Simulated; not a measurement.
# Yb2Si4, r2SCAN: a self-consistent calculation at fixed positions

Program: an electronic-structure code (development build), plane waves with its own PAW datasets. The cell matches entry 1541295 of the Crystallography Open Database, at 1.027 times its volume per atom.

## Input

Lengths are in Å, energies in eV and positions fractional. Keys for the starting density, mixing and convergence are left out.

```yaml
crystal:
  lattice:
    - [3.79494163, 0.0, 0.0]
    - [-1.89747082, 3.28651488, 0.0]
    - [0.0, 0.0, 8.25588195]
  atoms:
    - { symbol: Yb, position: [0.0, 0.0, 0.0], spin: 1.0 }
    - { symbol: Yb, position: [0.0, 0.0, 0.5], spin: 1.0 }
    - { symbol: Si, position: [0.3333, 0.6667, 0.25] }
    - { symbol: Si, position: [0.3333, 0.6667, 0.75] }
    - { symbol: Si, position: [0.6666, 0.3333, 0.25] }
    - { symbol: Si, position: [0.6666, 0.3333, 0.75] }
kpoints:
  mp_grid: { grid: [6, 6, 2], shift: [0.0, 0.0, 0.0] }
magnetization:
  spin_polarized: true
scf:
  occupations: { method: cold, width: 0.0495 }
hamiltonian:
  pseudopotentials: { kind: paw }
  xc: r2scan
basis:
  ecutwfc: 500
```

## Result

- Free energy: -30170.4939 eV per cell, -5028.4156 eV per atom (its zero depends on the PAW datasets)
- Energy extrapolated to zero smearing: -30170.4940 eV per cell
- Valence electrons: 64
- k-points at the start of the run: 26
- Spin: collinear, with every site's spin moment under 0.01 μB

Electrons near each atom are the smooth valence density's integral over a sphere (radii in Å: Yb 1.40, Si 1.40). The spheres may overlap, only waves up to 11 Å⁻¹ are summed, and the values aren't ionic charges.

| Atom | Electrons |
|---|---|
| Yb 1 | 22.19 |
| Yb 2 | 22.19 |
| Si 3 | 4.01 |
| Si 4 | 4.01 |
| Si 5 | 4.01 |
| Si 6 | 4.01 |

Long-wave Fourier components of the smooth valence density, as its integral over the cell times exp(-iG·r), in electrons:

| h k l | d, Å | Re | Im |
|---|---|---|---|
| 0 0 2 | 4.128 | 30.2 | 0.00 |
| 1 -1 0 | 3.287 | 31.8 | 0.00 |
| 1 0 0 | 3.287 | 31.8 | 0.00 |
| 0 1 0 | 3.287 | 31.8 | 0.00 |
| 1 0 2 | 2.571 | 30.9 | 0.00 |
| 1 0 -2 | 2.571 | 30.9 | 0.00 |
| 1 -1 2 | 2.571 | 30.9 | 0.00 |
| 1 -1 -2 | 2.571 | 30.9 | 0.00 |
| 0 1 2 | 2.571 | 30.9 | 0.00 |
| 0 1 -2 | 2.571 | 30.9 | 0.00 |
| 0 0 4 | 2.064 | 24.9 | 0.00 |
| 2 -1 0 | 1.897 | 22.1 | 0.00 |
| 1 1 0 | 1.897 | 22.1 | 0.00 |
| 1 -2 0 | 1.897 | 22.1 | 0.00 |

This state isn't known to be the ground state.
